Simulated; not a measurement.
# Ir3Mn9N3, PBEsol: a self-consistent calculation at fixed positions

Program: an electronic-structure code (development build), plane waves with its own PAW datasets. The cell is a slab in vacuum. It was generated, and needn't be a real material.

## Input

Lengths are in Å, energies in eV and positions fractional. Keys for the starting density, mixing and convergence are left out.

```yaml
crystal:
  lattice:
    - [3.905725, 0.0, 0.0]
    - [-0.037994, -3.875635, 0.0]
    - [0.0, 0.0, 27.09947166]
  atoms:
    - { symbol: Ir, position: [0.053988, 0.942953, 0.39374502] }
    - { symbol: Ir, position: [0.991866, 0.022647, 0.54449403] }
    - { symbol: Ir, position: [0.997559, 0.961635, 0.68634075] }
    - { symbol: Mn, position: [0.934579, 0.488035, 0.31365925] }
    - { symbol: Mn, position: [0.97427, 0.473174, 0.47154106] }
    - { symbol: Mn, position: [0.985047, 0.445564, 0.61835145] }
    - { symbol: Mn, position: [0.474958, 0.521173, 0.39396766] }
    - { symbol: Mn, position: [0.509264, 0.475764, 0.54500655] }
    - { symbol: Mn, position: [0.502063, 0.480051, 0.68316975] }
    - { symbol: Mn, position: [0.511221, 0.926374, 0.31507623] }
    - { symbol: Mn, position: [0.490565, 0.997277, 0.46953735] }
    - { symbol: Mn, position: [0.490568, 0.982167, 0.61979625] }
    - { symbol: "N", position: [0.518851, 0.497965, 0.31804237] }
    - { symbol: "N", position: [0.455204, 0.550663, 0.46658049] }
    - { symbol: "N", position: [0.532297, 0.460609, 0.61359032] }
kpoints:
  mp_grid: { grid: [5, 5, 1], shift: [0.0, 0.5, 0.0] }
magnetization:
  spin_polarized: false
scf:
  occupations: { method: fermi_dirac }
  lower_state_search: "off"
hamiltonian:
  pseudopotentials: { kind: paw }
  xc: pbesol
efield:
  axis: 3
  dipole_correction: true
basis:
  ecutwfc: 420
```

## Result

- Free energy: -71343.8866 eV per cell, -4756.2591 eV per atom (its zero depends on the PAW datasets)
- Energy extrapolated to zero smearing: -71343.4204 eV per cell
- Valence electrons: 201
- k-points at the start of the run: 13
- Spin: not polarised

Electrons near each atom are the smooth valence density's integral over a sphere (radii in Å: Ir 1.40, Mn 1.40, N 1.02). The spheres may overlap, only waves up to 11 Å⁻¹ are summed, and the values aren't ionic charges.

| Atom | Electrons |
|---|---|
| Ir 1 | 15.83 |
| Ir 2 | 15.85 |
| Ir 3 | 15.75 |
| Mn 4 | 15.23 |
| Mn 5 | 14.91 |
| Mn 6 | 15.28 |
| Mn 7 | 14.93 |
| Mn 8 | 14.96 |
| Mn 9 | 14.72 |
| Mn 10 | 15.20 |
| Mn 11 | 15.19 |
| Mn 12 | 15.14 |
| N 13 | 5.35 |
| N 14 | 5.13 |
| N 15 | 5.27 |

Long-wave Fourier components of the smooth valence density, as its integral over the cell times exp(-iG·r), in electrons:

| h k l | d, Å | Re | Im |
|---|---|---|---|
| 0 0 1 | 27.099 | -142 | 3.39 |
| 0 0 2 | 13.550 | 23.7 | -5.64 |
| 0 0 3 | 9.033 | 44.5 | 4.78 |
| 0 0 4 | 6.775 | -25.5 | 0.48 |
| 0 0 5 | 5.420 | -21.6 | -7.93 |
| 0 0 6 | 4.517 | 27.9 | 11.9 |
| 1 0 0 | 3.905 | -11.9 | 3.17 |
| 0 1 0 | 3.876 | -11.5 | 3.99 |
| 0 0 7 | 3.871 | 4.59 | -7.96 |
| 1 0 1 | 3.866 | 8.93 | 3.12 |
| 1 0 -1 | 3.866 | 8.04 | -3.50 |
| 0 1 1 | 3.837 | 17.6 | 3.48 |
| 0 1 -1 | 3.837 | -1.72 | -3.95 |
| 1 0 2 | 3.753 | 2.41 | -6.31 |

This state isn't known to be the ground state.
